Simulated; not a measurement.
# Sr4Cu2N6, PBE +U: a self-consistent calculation at fixed positions

Program: an electronic-structure code (development build), plane waves with its own PAW datasets. The cell is a known structure type with other elements put in, at an estimated volume. It was generated, and needn't be a real material.

## Input

Lengths are in Å, energies in eV and positions fractional. Keys for the starting density, mixing and convergence are left out.

```yaml
crystal:
  lattice:
    - [0.0, -3.91988612, 3.49202578]
    - [6.35678956, -1.95994256, -1.74601289]
    - [6.35678956, 1.95994356, 1.74601289]
  atoms:
    - { symbol: Sr, position: [0.25, 0.6024, 0.1024] }
    - { symbol: Sr, position: [0.75, 0.1024, 0.6024] }
    - { symbol: Sr, position: [0.25, 0.8976, 0.3976] }
    - { symbol: Sr, position: [0.75, 0.3976, 0.8976] }
    - { symbol: Cu, position: [0.25, 0.25, 0.75], spin: 1.0 }
    - { symbol: Cu, position: [0.75, 0.75, 0.25], spin: 1.0 }
    - { symbol: "N", position: [0.25, 0.404, 0.904] }
    - { symbol: "N", position: [0.75, 0.904, 0.404] }
    - { symbol: "N", position: [0.25, 0.096, 0.596] }
    - { symbol: "N", position: [0.75, 0.596, 0.096] }
    - { symbol: "N", position: [0.0, 0.0, 0.0] }
    - { symbol: "N", position: [0.5, 0.5, 0.5] }
kpoints:
  mp_grid: { grid: [4, 4, 4], shift: [0.0, 0.5, 0.5] }
magnetization:
  spin_polarized: true
scf:
  occupations: { method: fermi_dirac }
hamiltonian:
  pseudopotentials: { kind: paw }
  xc: pbe
  hubbard: { projectors: atomic, sites: [{ species: Cu, l: d, u_eff: 2.76 }] }
basis:
  ecutwfc: 420
```

## Result

- Free energy: -29728.4527 eV per cell, -2477.3711 eV per atom (its zero depends on the PAW datasets)
- Energy extrapolated to zero smearing: -29728.3203 eV per cell
- Valence electrons: 108
- k-points at the start of the run: 22
- Spin: collinear
- Total spin moment of the cell: about 4.2 μB

Electrons near each atom are the smooth valence density's integral over a sphere (radii in Å: Sr 1.40, Cu 1.40, N 1.02). The spheres may overlap, only waves up to 11 Å⁻¹ are summed, and the values aren't ionic charges. The spin moments are the program's own, from other spheres that don't overlap.

| Atom | Electrons | Spin moment, μB |
|---|---|---|
| Sr 1 | 8.24 | 0.02 |
| Sr 2 | 8.24 | 0.02 |
| Sr 3 | 8.24 | 0.02 |
| Sr 4 | 8.24 | 0.02 |
| Cu 5 | 19.24 | 0.09 |
| Cu 6 | 19.24 | 0.09 |
| N 7 | 4.65 | 0.51 |
| N 8 | 4.65 | 0.51 |
| N 9 | 4.65 | 0.51 |
| N 10 | 4.65 | 0.51 |
| N 11 | 4.70 | 0.51 |
| N 12 | 4.70 | 0.51 |

Long-wave Fourier components of the smooth valence density, as its integral over the cell times exp(-iG·r), in electrons:

| h k l | d, Å | Re | Im |
|---|---|---|---|
| 0 1 1 | 6.357 | 28.9 | 0.00 |
| 1 1 0 | 3.746 | -18.4 | 0.00 |
| 1 0 -1 | 3.746 | -18.4 | 0.00 |
| 1 0 1 | 3.367 | 33.4 | 0.00 |
| 1 -1 0 | 3.367 | 33.4 | 0.00 |
| 0 2 2 | 3.178 | 9.04 | 0.00 |
| 1 2 1 | 2.878 | -25.4 | 0.00 |
| 1 -1 -2 | 2.878 | -25.4 | 0.00 |
| 1 1 2 | 2.695 | 36.7 | 0.00 |
| 1 -2 -1 | 2.695 | 36.7 | 0.00 |
| 0 1 -1 | 2.607 | -48.6 | 0.00 |
| 2 0 0 | 2.607 | -48.6 | 0.00 |
| 0 2 0 | 2.412 | -12.7 | 0.00 |
| 0 0 2 | 2.412 | -12.7 | 0.00 |

This state isn't known to be the ground state.
